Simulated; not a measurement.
# Ca4Cd2As4, PBE: a self-consistent calculation at fixed positions

Program: an electronic-structure code (development build), plane waves with its own PAW datasets. The cell is strained, with displaced atoms. It was generated, and needn't be a real material.

## Input

Lengths are in Å, energies in eV and positions fractional. Keys for the starting density, mixing and convergence are left out.

```yaml
crystal:
  lattice:
    - [4.194552, 0.03975, 0.009047]
    - [2.02127, -7.964141, 0.009423]
    - [-0.014968, 0.00424, -6.887183]
  atoms:
    - { symbol: Ca, position: [0.299588, 0.402189, 0.436336] }
    - { symbol: Ca, position: [0.684039, 0.603405, 0.936141] }
    - { symbol: Ca, position: [0.491769, 0.060585, 0.770225] }
    - { symbol: Ca, position: [0.527609, 0.93788, 0.269301] }
    - { symbol: Cd, position: [0.091757, 0.802087, 0.605231] }
    - { symbol: Cd, position: [0.907407, 0.197428, 0.109554] }
    - { symbol: As, position: [0.057369, 0.869743, 0.986978] }
    - { symbol: As, position: [0.923286, 0.127958, 0.479792] }
    - { symbol: As, position: [0.313297, 0.358248, 0.997629] }
    - { symbol: As, position: [0.673777, 0.645328, 0.502423] }
kpoints:
  mp_grid: { grid: [5, 3, 3], shift: [0.5, 0.0, 0.0] }
magnetization:
  spin_polarized: false
scf:
  occupations: { method: fermi_dirac }
  lower_state_search: "off"
hamiltonian:
  pseudopotentials: { kind: paw }
  xc: pbe
basis:
  ecutwfc: 420
```

## Result

- Free energy: -43209.6424 eV per cell, -4320.9642 eV per atom (its zero depends on the PAW datasets)
- Energy extrapolated to zero smearing: -43209.6422 eV per cell
- Valence electrons: 140
- k-points at the start of the run: 23
- Spin: not polarised

Electrons near each atom are the smooth valence density's integral over a sphere (radii in Å: Ca 1.40, Cd 1.40, As 1.40). The spheres may overlap, only waves up to 11 Å⁻¹ are summed, and the values aren't ionic charges.

| Atom | Electrons |
|---|---|
| Ca 1 | 8.46 |
| Ca 2 | 8.47 |
| Ca 3 | 8.58 |
| Ca 4 | 8.59 |
| Cd 5 | 18.99 |
| Cd 6 | 18.98 |
| As 7 | 14.23 |
| As 8 | 14.24 |
| As 9 | 14.24 |
| As 10 | 14.28 |

Long-wave Fourier components of the smooth valence density, as its integral over the cell times exp(-iG·r), in electrons:

| h k l | d, Å | Re | Im |
|---|---|---|---|
| 0 1 0 | 7.983 | 16.2 | 0.69 |
| 0 0 1 | 6.887 | -0.19 | -0.59 |
| 0 1 -1 | 5.218 | 19.9 | -18.6 |
| 0 1 1 | 5.211 | -20.2 | -20.0 |
| 1 0 0 | 4.075 | 19.4 | 1.60 |
| 1 1 0 | 4.037 | 19.2 | 1.92 |
| 0 2 0 | 3.991 | -17.6 | -0.02 |
| 1 0 -1 | 3.513 | -7.26 | -4.90 |
| 1 0 1 | 3.501 | 8.39 | -7.07 |
| 1 1 -1 | 3.490 | 9.86 | 4.05 |
| 1 1 1 | 3.476 | -11.6 | 2.83 |
| 0 2 -1 | 3.455 | 0.22 | 17.5 |
| 0 2 1 | 3.451 | -0.12 | 17.5 |
| 0 0 2 | 3.444 | 46.6 | -11.9 |

This state isn't known to be the ground state.
